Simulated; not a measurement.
# Sb4Pr2Pd2, r2SCAN +U: a self-consistent calculation at fixed positions

Program: an electronic-structure code (development build), plane waves with its own PAW datasets. The cell matches entry 1526712 of the Crystallography Open Database, at 1.000 times its volume per atom.

## Input

Lengths are in Å, energies in eV and positions fractional. Keys for the starting density, mixing and convergence are left out.

```yaml
crystal:
  lattice:
    - [4.47613928, 0.0, 0.0]
    - [0.0, 4.47613928, 0.0]
    - [0.0, 0.0, 9.81872487]
  atoms:
    - { symbol: Sb, position: [0.75, 0.25, 0.5], spin: 0.0 }
    - { symbol: Sb, position: [0.25, 0.75, 0.5], spin: 0.0 }
    - { symbol: Sb, position: [0.25, 0.25, 0.6564], spin: 0.0 }
    - { symbol: Sb, position: [0.75, 0.75, 0.3436], spin: 0.0 }
    - { symbol: Pr, position: [0.25, 0.25, 0.2622], spin: 2.0 }
    - { symbol: Pr, position: [0.75, 0.75, 0.7378], spin: 2.0 }
    - { symbol: Pd, position: [0.75, 0.25, 0.0], spin: 1.0 }
    - { symbol: Pd, position: [0.25, 0.75, 0.0], spin: 1.0 }
kpoints:
  mp_grid: { grid: [4, 4, 2], shift: [0.5, 0.5, 0.0] }
magnetization:
  spin_polarized: true
scf:
  occupations: { method: fermi_dirac }
hamiltonian:
  pseudopotentials: { kind: paw }
  xc: r2scan
  hubbard:
    projectors: all-electron-ortho-atomic
    sites: [{ species: Pr, l: f, u_eff: 6.65 }]
basis:
  ecutwfc: 500
```

## Result

- Free energy: -53860.3523 eV per cell, -6732.5440 eV per atom (its zero depends on the PAW datasets)
- Energy extrapolated to zero smearing: -53860.2579 eV per cell
- Valence electrons: 122
- k-points at the start of the run: 16 (the crystal's symmetry wasn't imposed)
- Spin: collinear
- Total spin moment of the cell: about 4.4 μB

Electrons near each atom are the smooth valence density's integral over a sphere (radii in Å: Sb 1.40, Pr 1.40, Pd 1.40). The spheres may overlap, only waves up to 11 Å⁻¹ are summed, and the values aren't ionic charges. The spin moments are the program's own, from other spheres that don't overlap.

| Atom | Electrons | Spin moment, μB |
|---|---|---|
| Sb 1 | 13.56 | 0.00 |
| Sb 2 | 13.56 | 0.00 |
| Sb 3 | 13.42 | 0.01 |
| Sb 4 | 13.42 | 0.01 |
| Pr 5 | 10.42 | 2.08 |
| Pr 6 | 10.42 | 2.08 |
| Pd 7 | 17.00 | -0.02 |
| Pd 8 | 17.00 | -0.02 |

Long-wave Fourier components of the smooth valence density, as its integral over the cell times exp(-iG·r), in electrons:

| h k l | d, Å | Re | Im |
|---|---|---|---|
| 0 0 1 | 9.819 | -11.1 | 0.00 |
| 0 0 2 | 4.909 | 27.3 | 0.00 |
| 0 1 1 | 4.073 | 2.61 | 0.00 |
| 0 1 -1 | 4.073 | -2.61 | 0.00 |
| 1 0 1 | 4.073 | 2.61 | 0.00 |
| 1 0 -1 | 4.073 | -2.61 | 0.00 |
| 0 1 2 | 3.308 | -15.6 | 0.00 |
| 0 1 -2 | 3.308 | 15.6 | 0.00 |
| 1 0 2 | 3.308 | -15.6 | 0.00 |
| 1 0 -2 | 3.308 | 15.6 | 0.00 |
| 0 0 3 | 3.273 | 27.6 | 0.00 |
| 1 1 0 | 3.165 | 12.4 | 0.00 |
| 1 -1 0 | 3.165 | -12.4 | 0.00 |
| 1 1 1 | 3.013 | 16.3 | 0.00 |

This state isn't known to be the ground state. An open f shell has many self-consistent states, and a run often ends in a higher one.
